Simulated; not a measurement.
# Ag3Nb, r2SCAN: a self-consistent calculation at fixed positions

Program: an electronic-structure code (development build), plane waves with its own PAW datasets. The cell is a known structure type with other elements put in, at an estimated volume. It was generated, and needn't be a real material.

## Input

Lengths are in Å, energies in eV and positions fractional. Keys for the starting density, mixing and convergence are left out.

```yaml
crystal:
  lattice:
    - [0.0, 4.20789854, 0.0]
    - [4.20789854, 0.0, 0.0]
    - [2.10394927, 2.10394927, -4.27256831]
  atoms:
    - { symbol: Ag, position: [0.75, 0.25, 0.5] }
    - { symbol: Ag, position: [0.25, 0.75, 0.5] }
    - { symbol: Ag, position: [0.5, 0.5, 0.0] }
    - { symbol: Nb, position: [0.0, 0.0, 0.0] }
kpoints:
  mp_grid: { grid: [5, 5, 4], shift: [0.5, 0.5, 0.0] }
magnetization:
  spin_polarized: false
scf:
  occupations: { method: gaussian, width: 0.2328 }
  lower_state_search: "off"
hamiltonian:
  pseudopotentials: { kind: paw }
  xc: r2scan
basis:
  ecutwfc: 500
```

## Result

- Free energy: -27373.4710 eV per cell, -6843.3678 eV per atom (its zero depends on the PAW datasets)
- Energy extrapolated to zero smearing: -27373.4123 eV per cell
- Valence electrons: 70
- k-points at the start of the run: 33
- Spin: not polarised

Electrons near each atom are the smooth valence density's integral over a sphere (radii in Å: Ag 1.40, Nb 1.40). The spheres may overlap, only waves up to 11 Å⁻¹ are summed, and the values aren't ionic charges.

| Atom | Electrons |
|---|---|
| Ag 1 | 18.12 |
| Ag 2 | 18.12 |
| Ag 3 | 18.11 |
| Nb 4 | 10.97 |

Long-wave Fourier components of the smooth valence density, as its integral over the cell times exp(-iG·r), in electrons:

| h k l | d, Å | Re | Im |
|---|---|---|---|
| 0 0 1 | 4.273 | -6.16 | 0.00 |
| 0 1 0 | 3.775 | -6.25 | 0.00 |
| 0 1 1 | 3.775 | -6.25 | 0.00 |
| 1 0 0 | 3.775 | -6.25 | 0.00 |
| 1 0 1 | 3.775 | -6.25 | 0.00 |
| 1 1 1 | 2.975 | -6.06 | 0.00 |
| 1 -1 0 | 2.975 | -6.06 | 0.00 |
| 1 1 0 | 2.442 | 36.8 | 0.00 |
| 1 1 2 | 2.442 | 36.8 | 0.00 |
| 1 -1 1 | 2.442 | 36.8 | 0.00 |
| 1 -1 -1 | 2.442 | 36.8 | 0.00 |
| 0 1 2 | 2.359 | -5.21 | 0.00 |
| 0 1 -1 | 2.359 | -5.21 | 0.00 |
| 1 0 2 | 2.359 | -5.21 | 0.00 |

This state isn't known to be the ground state.
